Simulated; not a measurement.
# Na4Hg4, PBE: a self-consistent calculation at fixed positions

Program: an electronic-structure code (development build), plane waves with its own PAW datasets. The cell is strained, with displaced atoms. It was generated, and needn't be a real material.

## Input

Lengths are in Å, energies in eV and positions fractional. Keys for the starting density, mixing and convergence are left out.

```yaml
crystal:
  lattice:
    - [3.811872, 5.504819, 0.095338]
    - [3.860227, -5.537041, -0.028088]
    - [-0.048731, -0.059597, -5.033992]
  atoms:
    - { symbol: Na, position: [0.390678, 0.594578, 0.779693] }
    - { symbol: Na, position: [0.63711, 0.372015, 0.27132] }
    - { symbol: Hg, position: [0.295157, 0.146518, 0.737124] }
    - { symbol: Hg, position: [0.684936, 0.876426, 0.246858] }
    - { symbol: Hg, position: [0.136496, 0.32165, 0.205353] }
    - { symbol: Hg, position: [0.881426, 0.681124, 0.726013] }
    - { symbol: Na, position: [0.852155, 0.143908, 0.796276] }
    - { symbol: Na, position: [0.176512, 0.780623, 0.282055] }
kpoints:
  mp_grid: { grid: [3, 3, 4], shift: [0.0, 0.5, 0.0] }
magnetization:
  spin_polarized: false
scf:
  occupations: { method: fermi_dirac }
  lower_state_search: "off"
hamiltonian:
  pseudopotentials: { kind: paw }
  xc: pbe
basis:
  ecutwfc: 420
```

## Result

- Free energy: -61201.0616 eV per cell, -7650.1327 eV per atom (its zero depends on the PAW datasets)
- Energy extrapolated to zero smearing: -61201.0013 eV per cell
- Valence electrons: 116
- k-points at the start of the run: 19
- Spin: not polarised

Electrons near each atom are the smooth valence density's integral over a sphere (radii in Å: Na 1.40, Hg 1.40). The spheres may overlap, only waves up to 11 Å⁻¹ are summed, and the values aren't ionic charges.

| Atom | Electrons |
|---|---|
| Na 1 | 8.31 |
| Na 2 | 8.24 |
| Hg 3 | 18.55 |
| Hg 4 | 18.54 |
| Hg 5 | 18.57 |
| Hg 6 | 18.54 |
| Na 7 | 8.35 |
| Na 8 | 8.28 |

Long-wave Fourier components of the smooth valence density, as its integral over the cell times exp(-iG·r), in electrons:

| h k l | d, Å | Re | Im |
|---|---|---|---|
| 0 1 0 | 6.326 | 2.44 | -1.27 |
| 1 0 0 | 6.273 | 9.57 | -1.90 |
| 1 -1 0 | 5.520 | 21.7 | 4.22 |
| 0 0 1 | 5.032 | 2.19 | 0.17 |
| 1 0 -1 | 3.981 | -3.76 | -5.31 |
| 0 1 -1 | 3.942 | -0.08 | -6.68 |
| 0 1 1 | 3.934 | -1.55 | -5.82 |
| 1 0 1 | 3.872 | 6.63 | 1.56 |
| 1 1 0 | 3.835 | -26.9 | 4.46 |
| 1 -1 -1 | 3.762 | -25.9 | 3.38 |
| 1 -1 1 | 3.677 | 28.2 | 20.8 |
| 1 -2 0 | 3.329 | -5.19 | 11.5 |
| 2 -1 0 | 3.306 | -5.88 | -4.58 |
| 0 2 0 | 3.163 | -25.3 | -2.79 |

This state isn't known to be the ground state.
